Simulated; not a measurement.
# La10, a composed functional: a self-consistent calculation at fixed positions

Program: an electronic-structure code (development build), plane waves with its own PAW datasets. The cell is a slab in vacuum. It was generated, and needn't be a real material.

## Input

Lengths are in Å, energies in eV and positions fractional. Keys for the starting density, mixing and convergence are left out.

```yaml
crystal:
  lattice:
    - [3.930574, 0.0, 0.0]
    - [-1.888414, 3.300911, 0.0]
    - [0.0, 0.0, 73.22783058]
  atoms:
    - { symbol: La, position: [0.352457, 0.567285, 0.20239717] }
    - { symbol: La, position: [0.462081, 0.45968, 0.37035371] }
    - { symbol: La, position: [0.464568, 0.291233, 0.54278932] }
    - { symbol: La, position: [0.613523, 0.234074, 0.71397581] }
    - { symbol: La, position: [0.648375, 0.068552, 0.88392391] }
    - { symbol: La, position: [0.679126, 0.292293, 0.11607609] }
    - { symbol: La, position: [0.740682, 0.158838, 0.285044] }
    - { symbol: La, position: [0.768659, 0.02693, 0.45735489] }
    - { symbol: La, position: [0.872459, 0.871733, 0.62863784] }
    - { symbol: La, position: [0.91593, 0.80028, 0.79887045] }
kpoints:
  mp_grid: { grid: [5, 5, 1], shift: [0.5, 0.0, 0.0] }
magnetization:
  spin_polarized: false
scf:
  occupations: { method: cold, width: 0.1338 }
  lower_state_search: "off"
hamiltonian:
  pseudopotentials: { kind: paw }
  xc: { exchange: { slater: 0.56, rpw86: 0.44 }, correlation: pbe }
efield:
  axis: 3
  dipole_correction: true
basis:
  ecutwfc: 420
```

## Result

- Free energy: -61396.7291 eV per cell, -6139.6729 eV per atom (its zero depends on the PAW datasets)
- Energy extrapolated to zero smearing: -61396.7274 eV per cell
- Valence electrons: 110
- k-points at the start of the run: 13
- Spin: not polarised

Electrons near each atom are the smooth valence density's integral over a sphere (radii in Å: La 1.40). The spheres may overlap, only waves up to 11 Å⁻¹ are summed, and the values aren't ionic charges.

| Atom | Electrons |
|---|---|
| La 1 | 8.13 |
| La 2 | 8.13 |
| La 3 | 8.13 |
| La 4 | 8.13 |
| La 5 | 8.14 |
| La 6 | 8.14 |
| La 7 | 8.13 |
| La 8 | 8.13 |
| La 9 | 8.13 |
| La 10 | 8.13 |

Long-wave Fourier components of the smooth valence density, as its integral over the cell times exp(-iG·r), in electrons:

| h k l | d, Å | Re | Im |
|---|---|---|---|
| 0 0 1 | 73.228 | -18.2 | -0.08 |
| 0 0 2 | 36.614 | -17.6 | 0.00 |
| 0 0 3 | 24.409 | -14.7 | 0.51 |
| 0 0 4 | 18.307 | -11.0 | -0.24 |
| 0 0 5 | 14.646 | -8.20 | -0.49 |
| 0 0 6 | 12.205 | -4.02 | -0.14 |
| 0 0 7 | 10.461 | 0.27 | 0.52 |
| 0 0 8 | 9.153 | 7.16 | 0.89 |
| 0 0 9 | 8.136 | 12.8 | -1.08 |
| 0 0 10 | 7.323 | 17.7 | -0.45 |
| 0 0 11 | 6.657 | 43.2 | 0.67 |
| 0 0 12 | 6.102 | -74.3 | -0.36 |
| 0 0 13 | 5.633 | -9.23 | 0.62 |
| 0 0 14 | 5.231 | 4.11 | 0.58 |

This state isn't known to be the ground state.
